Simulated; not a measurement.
# DySe2Cs, PBE: a self-consistent calculation at fixed positions

Program: an electronic-structure code (development build), plane waves with its own PAW datasets. The cell is a known structure type with other elements put in, then strained and with its atoms displaced. It was generated, and needn't be a real material.

## Input

Lengths are in Å, energies in eV and positions fractional. Keys for the starting density, mixing and convergence are left out.

```yaml
crystal:
  lattice:
    - [1.889358, 3.505071, -0.02309]
    - [-2.199435, 3.684094, -0.126676]
    - [0.297986, -2.558852, 7.892201]
  atoms:
    - { symbol: Dy, position: [0.501677, 0.496896, 0.498906] }
    - { symbol: Se, position: [0.239714, 0.294263, 0.746918] }
    - { symbol: Se, position: [0.762271, 0.806663, 0.339447] }
    - { symbol: Cs, position: [0.997604, 0.9943, 0.986601] }
kpoints:
  mp_grid: { grid: [5, 5, 3], shift: [0.0, 0.0, 0.0] }
magnetization:
  spin_polarized: false
scf:
  occupations: { method: fermi_dirac }
  lower_state_search: "off"
hamiltonian:
  pseudopotentials: { kind: paw }
  xc: pbe
basis:
  ecutwfc: 420
```

## Result

- Free energy: -27215.7165 eV per cell, -6803.9291 eV per atom (its zero depends on the PAW datasets)
- Energy extrapolated to zero smearing: -27215.3309 eV per cell
- Valence electrons: 61
- k-points at the start of the run: 38
- Spin: not polarised

Electrons near each atom are the smooth valence density's integral over a sphere (radii in Å: Dy 1.40, Se 1.40, Cs 1.40). The spheres may overlap, only waves up to 11 Å⁻¹ are summed, and the values aren't ionic charges.

| Atom | Electrons |
|---|---|
| Dy 1 | 17.92 |
| Se 2 | 15.10 |
| Se 3 | 15.21 |
| Cs 4 | 6.79 |

Long-wave Fourier components of the smooth valence density, as its integral over the cell times exp(-iG·r), in electrons:

| h k l | d, Å | Re | Im |
|---|---|---|---|
| 0 0 1 | 7.830 | -19.2 | 2.86 |
| 0 0 2 | 3.915 | 1.12 | 11.9 |
| 0 1 0 | 3.600 | -9.11 | -0.44 |
| 0 1 -1 | 3.575 | -5.36 | 1.07 |
| 1 1 -1 | 3.562 | -5.65 | -0.41 |
| 1 0 0 | 3.393 | -8.22 | 0.20 |
| 1 1 0 | 3.390 | -4.81 | 7.76 |
| 1 0 -1 | 3.263 | -4.84 | -6.37 |
| 1 1 -2 | 3.112 | 35.7 | 3.95 |
| 0 1 1 | 3.033 | 33.1 | -11.0 |
| 0 1 -2 | 2.989 | 1.33 | 2.07 |
| 1 0 1 | 2.982 | 35.1 | -5.40 |
| 1 1 1 | 2.797 | -2.74 | -4.47 |
| 1 0 -2 | 2.736 | -0.83 | 5.09 |

This state isn't known to be the ground state.
